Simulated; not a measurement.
# FeLi2As2, PBE with spin-orbit coupling: a self-consistent calculation at fixed positions

Program: an electronic-structure code (development build), plane waves with its own PAW datasets. The cell is a crystal's, with a point defect. It was generated, and needn't be a real material.

## Input

Lengths are in Å, energies in eV and positions fractional. Keys for the starting density, mixing and convergence are left out.

```yaml
crystal:
  lattice:
    - [3.797409, 0.006753, 0.046021]
    - [0.006753, 3.850615, -0.055707]
    - [0.077379, -0.093666, 6.238123]
  atoms:
    - { symbol: Fe, position: [0.005464, 0.995127, 0.005021], spin: 4, spin_axis: [0.99992, 0.00178, 0.01212] }
    - { symbol: Li, position: [0.502432, 0.996664, 0.757474] }
    - { symbol: Li, position: [0.996065, 0.487562, 0.24282] }
    - { symbol: As, position: [0.495436, 0.005637, 0.251254] }
    - { symbol: As, position: [0.994561, 0.497325, 0.758295] }
kpoints:
  mp_grid: { grid: [5, 5, 3], shift: [0.5, 0.5, 0.5] }
magnetization:
  noncollinear: true
  spin_orbit: true
scf:
  occupations: { method: gaussian, width: 0.0246 }
hamiltonian:
  pseudopotentials: { kind: paw_fr }
  xc: pbe
basis:
  ecutwfc: 420
```

## Result

- Free energy: -14603.1886 eV per cell, -2920.6377 eV per atom (its zero depends on the PAW datasets)
- Energy extrapolated to zero smearing: -14603.1883 eV per cell
- Valence electrons: 52
- k-points at the start of the run: 75
- Spin: spinor wavefunctions
- Total spin moment of the cell: about (2.6, 0.0, 0.0) μB

Electrons near each atom are the smooth valence density's integral over a sphere (radii in Å: Fe 1.40, Li 1.40, As 1.40). The spheres may overlap, only waves up to 11 Å⁻¹ are summed, and the values aren't ionic charges. The spin moments are the program's own, under a smooth weight round each atom that overlaps its neighbours', so an atom can show some of a neighbour's spin and they needn't add up to the total.

| Atom | Electrons | Spin moment (x, y, z), μB |
|---|---|---|
| Fe 1 | 15.66 | 2.32, 0.00, 0.03 |
| Li 2 | 2.89 | 0.05, 0.00, 0.00 |
| Li 3 | 2.90 | 0.05, 0.00, 0.00 |
| As 4 | 14.01 | 0.00, 0.00, 0.00 |
| As 5 | 13.99 | 0.00, 0.00, 0.00 |

Long-wave Fourier components of the smooth valence density, as its integral over the cell times exp(-iG·r), in electrons:

| h k l | d, Å | Re | Im |
|---|---|---|---|
| 0 0 1 | 6.235 | 15.5 | -0.48 |
| 0 1 0 | 3.849 | 12.8 | -0.34 |
| 1 0 0 | 3.796 | 12.7 | -0.29 |
| 0 1 -1 | 3.320 | 11.7 | 18.2 |
| 1 0 1 | 3.279 | 11.9 | 16.6 |
| 0 1 1 | 3.233 | 10.8 | -17.2 |
| 1 0 -1 | 3.208 | 13.1 | -17.1 |
| 0 0 2 | 3.117 | -12.7 | 0.50 |
| 1 1 0 | 2.709 | -11.3 | -0.64 |
| 1 -1 0 | 2.697 | -11.3 | -1.29 |
| 1 -1 1 | 2.511 | 9.14 | -0.98 |
| 1 1 -1 | 2.487 | 9.15 | 0.24 |
| 1 1 1 | 2.481 | 9.81 | -0.37 |
| 0 1 -2 | 2.458 | 9.84 | 1.91 |

This state isn't known to be the ground state.
